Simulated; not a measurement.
# Fe4Cl4O4, PBE +U: a self-consistent calculation at fixed positions

Program: an electronic-structure code (development build), plane waves with its own PAW datasets. The cell matches entry 1010645 of the Crystallography Open Database, at 0.982 times its volume per atom.

## Input

Lengths are in Å, energies in eV and positions fractional. Keys for the starting density, mixing and convergence are left out.

```yaml
crystal:
  lattice:
    - [7.45434638, 0.0, 0.0]
    - [0.0, 7.60343331, 0.0]
    - [0.0, 0.0, 3.27991241]
  atoms:
    - { symbol: Fe, position: [0.0, 0.097, 0.5] }
    - { symbol: Fe, position: [0.5, 0.097, 0.5] }
    - { symbol: Fe, position: [0.25, 0.903, 0.0] }
    - { symbol: Fe, position: [0.75, 0.903, 0.0] }
    - { symbol: Cl, position: [0.0, 0.305, 0.0] }
    - { symbol: Cl, position: [0.5, 0.305, 0.0] }
    - { symbol: Cl, position: [0.25, 0.695, 0.5] }
    - { symbol: Cl, position: [0.75, 0.695, 0.5] }
    - { symbol: O, position: [0.0, 0.917, 0.0] }
    - { symbol: O, position: [0.5, 0.917, 0.0] }
    - { symbol: O, position: [0.25, 0.083, 0.5] }
    - { symbol: O, position: [0.75, 0.083, 0.5] }
kpoints:
  mp_grid: { grid: [3, 3, 6], shift: [0.5, 0.0, 0.0] }
magnetization:
  spin_polarized: true
scf:
  occupations: { method: gaussian, width: 0.0208 }
hamiltonian:
  pseudopotentials: { kind: paw }
  xc: pbe
  hubbard:
    projectors: all-electron-ortho-atomic
    sites: [{ species: Fe, l: d, u_eff: 5.17 }]
basis:
  ecutwfc: 420
```

## Result

- Free energy: -24501.1994 eV per cell, -2041.7666 eV per atom (its zero depends on the PAW datasets)
- Energy extrapolated to zero smearing: -24501.1994 eV per cell
- Valence electrons: 116
- k-points at the start of the run: 28 (the crystal's symmetry wasn't imposed)
- Spin: collinear
- Total spin moment of the cell: about 0.0 μB

Electrons near each atom are the smooth valence density's integral over a sphere (radii in Å: Fe 1.40, Cl 1.28, O 0.95). The spheres may overlap, only waves up to 11 Å⁻¹ are summed, and the values aren't ionic charges. The spin moments are the program's own, from other spheres that don't overlap.

| Atom | Electrons | Spin moment, μB |
|---|---|---|
| Fe 1 | 16.09 | 3.71 |
| Fe 2 | 16.09 | -3.71 |
| Fe 3 | 16.09 | -3.71 |
| Fe 4 | 16.09 | 3.71 |
| Cl 5 | 6.32 | 0.19 |
| Cl 6 | 6.32 | -0.19 |
| Cl 7 | 6.32 | -0.19 |
| Cl 8 | 6.32 | 0.19 |
| O 9 | 5.80 | 0.15 |
| O 10 | 5.80 | -0.15 |
| O 11 | 5.80 | -0.15 |
| O 12 | 5.80 | 0.15 |

Long-wave Fourier components of the smooth valence density, as its integral over the cell times exp(-iG·r), in electrons:

| h k l | d, Å | Re | Im |
|---|---|---|---|
| 0 1 0 | 7.603 | 60.0 | 0.00 |
| 0 2 0 | 3.802 | 13.0 | 0.00 |
| 2 1 0 | 3.347 | 0.00 | -32.5 |
| 2 -1 0 | 3.347 | 0.00 | 32.5 |
| 0 1 1 | 3.012 | 0.00 | 21.1 |
| 0 1 -1 | 3.012 | 0.00 | 21.1 |
| 2 2 0 | 2.662 | 0.00 | -17.7 |
| 2 -2 0 | 2.662 | 0.00 | 17.8 |
| 0 3 0 | 2.534 | -1.23 | 0.00 |
| 0 2 1 | 2.483 | 0.00 | 57.1 |
| 0 2 -1 | 2.483 | 0.00 | 57.1 |
| 2 0 1 | 2.462 | -14.0 | 0.00 |
| 2 0 -1 | 2.462 | -14.0 | 0.00 |
| 2 1 1 | 2.342 | -21.3 | 0.00 |

This state isn't known to be the ground state.
